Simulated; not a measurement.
# Li4C4Cl4, PBE: a self-consistent calculation at fixed positions

Program: an electronic-structure code (development build), plane waves with its own PAW datasets. The cell is a known structure type with other elements put in, then strained and with its atoms displaced. It was generated, and needn't be a real material.

## Input

Lengths are in Å, energies in eV and positions fractional. Keys for the starting density, mixing and convergence are left out.

```yaml
crystal:
  lattice:
    - [7.902614, 0.015526, -0.063009]
    - [0.020788, 10.712467, 0.128762]
    - [-0.036046, 0.055015, 4.543251]
  atoms:
    - { symbol: Li, position: [0.469831, 0.380534, 0.246787] }
    - { symbol: Li, position: [0.523784, 0.623612, 0.773177] }
    - { symbol: Li, position: [0.963482, 0.131049, 0.746946] }
    - { symbol: Li, position: [0.021931, 0.853742, 0.238948] }
    - { symbol: C, position: [0.260274, 0.188186, 0.234396] }
    - { symbol: C, position: [0.736167, 0.806519, 0.758253] }
    - { symbol: C, position: [0.777921, 0.303595, 0.745809] }
    - { symbol: C, position: [0.240728, 0.690973, 0.23887] }
    - { symbol: Cl, position: [0.145554, 0.085851, 0.240909] }
    - { symbol: Cl, position: [0.867369, 0.896952, 0.743574] }
    - { symbol: Cl, position: [0.644325, 0.40889, 0.725767] }
    - { symbol: Cl, position: [0.353955, 0.595671, 0.273885] }
kpoints:
  mp_grid: { grid: [3, 2, 4], shift: [0.0, 0.0, 0.0] }
magnetization:
  spin_polarized: false
scf:
  occupations: { method: fermi_dirac }
  lower_state_search: "off"
hamiltonian:
  pseudopotentials: { kind: paw }
  xc: pbe
basis:
  ecutwfc: 420
```

## Result

- Free energy: -6119.4324 eV per cell, -509.9527 eV per atom (its zero depends on the PAW datasets)
- Energy extrapolated to zero smearing: -6119.1520 eV per cell
- Valence electrons: 56
- k-points at the start of the run: 14
- Spin: not polarised

Electrons near each atom are the smooth valence density's integral over a sphere (radii in Å: Li 1.40, C 1.06, Cl 1.28). The spheres may overlap, only waves up to 11 Å⁻¹ are summed, and the values aren't ionic charges.

| Atom | Electrons |
|---|---|
| Li 1 | 2.40 |
| Li 2 | 2.41 |
| Li 3 | 2.41 |
| Li 4 | 2.41 |
| C 5 | 4.16 |
| C 6 | 4.18 |
| C 7 | 3.86 |
| C 8 | 4.39 |
| Cl 9 | 6.92 |
| Cl 10 | 6.95 |
| Cl 11 | 6.70 |
| Cl 12 | 7.11 |

Long-wave Fourier components of the smooth valence density, as its integral over the cell times exp(-iG·r), in electrons:

| h k l | d, Å | Re | Im |
|---|---|---|---|
| 0 1 0 | 10.710 | -0.38 | 0.95 |
| 1 0 0 | 7.902 | 0.64 | -0.26 |
| 1 1 0 | 6.371 | 18.5 | -0.19 |
| 1 -1 0 | 6.346 | 17.9 | -0.43 |
| 0 2 0 | 5.355 | -2.90 | -0.06 |
| 0 0 1 | 4.542 | -0.29 | 0.02 |
| 1 2 0 | 4.442 | -21.9 | -0.07 |
| 1 -2 0 | 4.424 | 19.6 | -1.58 |
| 0 1 1 | 4.218 | 1.50 | 0.07 |
| 0 1 -1 | 4.146 | 0.91 | 0.38 |
| 1 0 -1 | 3.965 | 28.2 | -1.24 |
| 2 0 0 | 3.951 | -7.90 | 1.09 |
| 1 0 1 | 3.911 | -26.6 | -0.32 |
| 1 -1 -1 | 3.742 | 1.20 | -0.44 |

This state isn't known to be the ground state.
